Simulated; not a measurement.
# P8Pb8, PBEsol: a self-consistent calculation at fixed positions

Program: an electronic-structure code (development build), plane waves with its own PAW datasets. The cell is a slab in vacuum. It was generated, and needn't be a real material.

## Input

Lengths are in Å, energies in eV and positions fractional. Keys for the starting density, mixing and convergence are left out.

```yaml
crystal:
  lattice:
    - [7.118212, 0.0, 0.0]
    - [-1.496154, 13.055286, 0.0]
    - [0.0, 0.0, 23.25908254]
  atoms:
    - { symbol: P, position: [0.842176, 0.386647, 0.59012401] }
    - { symbol: P, position: [0.659228, 0.092214, 0.43712281] }
    - { symbol: P, position: [0.155448, 0.586042, 0.40491479] }
    - { symbol: P, position: [0.341252, 0.895788, 0.56324645] }
    - { symbol: Pb, position: [0.763935, 0.358411, 0.44328508] }
    - { symbol: Pb, position: [0.697473, 0.124827, 0.58982905] }
    - { symbol: Pb, position: [0.224209, 0.633117, 0.56208937] }
    - { symbol: Pb, position: [0.227559, 0.851301, 0.41494487] }
    - { symbol: Pb, position: [0.321326, 0.353009, 0.61940368] }
    - { symbol: Pb, position: [0.14287, 0.139147, 0.46628345] }
    - { symbol: Pb, position: [0.644887, 0.642068, 0.38059632] }
    - { symbol: Pb, position: [0.843947, 0.847173, 0.53626957] }
    - { symbol: P, position: [0.738874, 0.591077, 0.54152801] }
    - { symbol: P, position: [0.757346, 0.899764, 0.38618308] }
    - { symbol: P, position: [0.232129, 0.404673, 0.45710412] }
    - { symbol: P, position: [0.213322, 0.083185, 0.60818012] }
kpoints:
  mp_grid: { grid: [3, 2, 1], shift: [0.0, 0.0, 0.0] }
magnetization:
  spin_polarized: false
scf:
  occupations: { method: fermi_dirac }
hamiltonian:
  pseudopotentials: { kind: paw }
  xc: pbesol
basis:
  ecutwfc: 420
efield:
  axis: 3
  dipole_correction: true
```

## Result

- Free energy: -99937.0005 eV per cell, -6246.0625 eV per atom (its zero depends on the PAW datasets)
- Energy extrapolated to zero smearing: -99936.7478 eV per cell
- Valence electrons: 152
- k-points at the start of the run: 4
- Spin: not polarised

Electrons near each atom are the smooth valence density's integral over a sphere (radii in Å: P 1.39, Pb 1.40). The spheres may overlap, only waves up to 11 Å⁻¹ are summed, and the values aren't ionic charges.

| Atom | Electrons |
|---|---|
| P 1 | 3.81 |
| P 2 | 3.82 |
| P 3 | 3.83 |
| P 4 | 3.83 |
| Pb 5 | 11.74 |
| Pb 6 | 11.74 |
| Pb 7 | 11.73 |
| Pb 8 | 11.74 |
| Pb 9 | 11.74 |
| Pb 10 | 11.73 |
| Pb 11 | 11.74 |
| Pb 12 | 11.74 |
| P 13 | 3.81 |
| P 14 | 3.83 |
| P 15 | 3.84 |
| P 16 | 3.84 |

Long-wave Fourier components of the smooth valence density, as its integral over the cell times exp(-iG·r), in electrons:

| h k l | d, Å | Re | Im |
|---|---|---|---|
| 0 0 1 | 23.259 | -131 | 0.71 |
| 0 1 0 | 13.055 | 0.05 | 1.24 |
| 0 0 2 | 11.630 | 77.6 | -1.19 |
| 0 1 1 | 11.384 | 13.8 | 0.04 |
| 0 1 -1 | 11.384 | -17.2 | -2.05 |
| 0 1 2 | 8.684 | -13.5 | -1.10 |
| 0 1 -2 | 8.684 | 24.1 | 1.91 |
| 0 0 3 | 7.753 | -16.6 | 1.21 |
| 1 0 0 | 7.072 | 3.93 | -0.94 |
| 1 0 1 | 6.766 | 1.75 | -0.33 |
| 1 0 -1 | 6.766 | -14.4 | 1.63 |
| 0 1 3 | 6.666 | -2.28 | 1.46 |
| 0 1 -3 | 6.666 | -13.9 | -0.76 |
| 1 -1 0 | 6.538 | 2.72 | 0.21 |

This state isn't known to be the ground state.
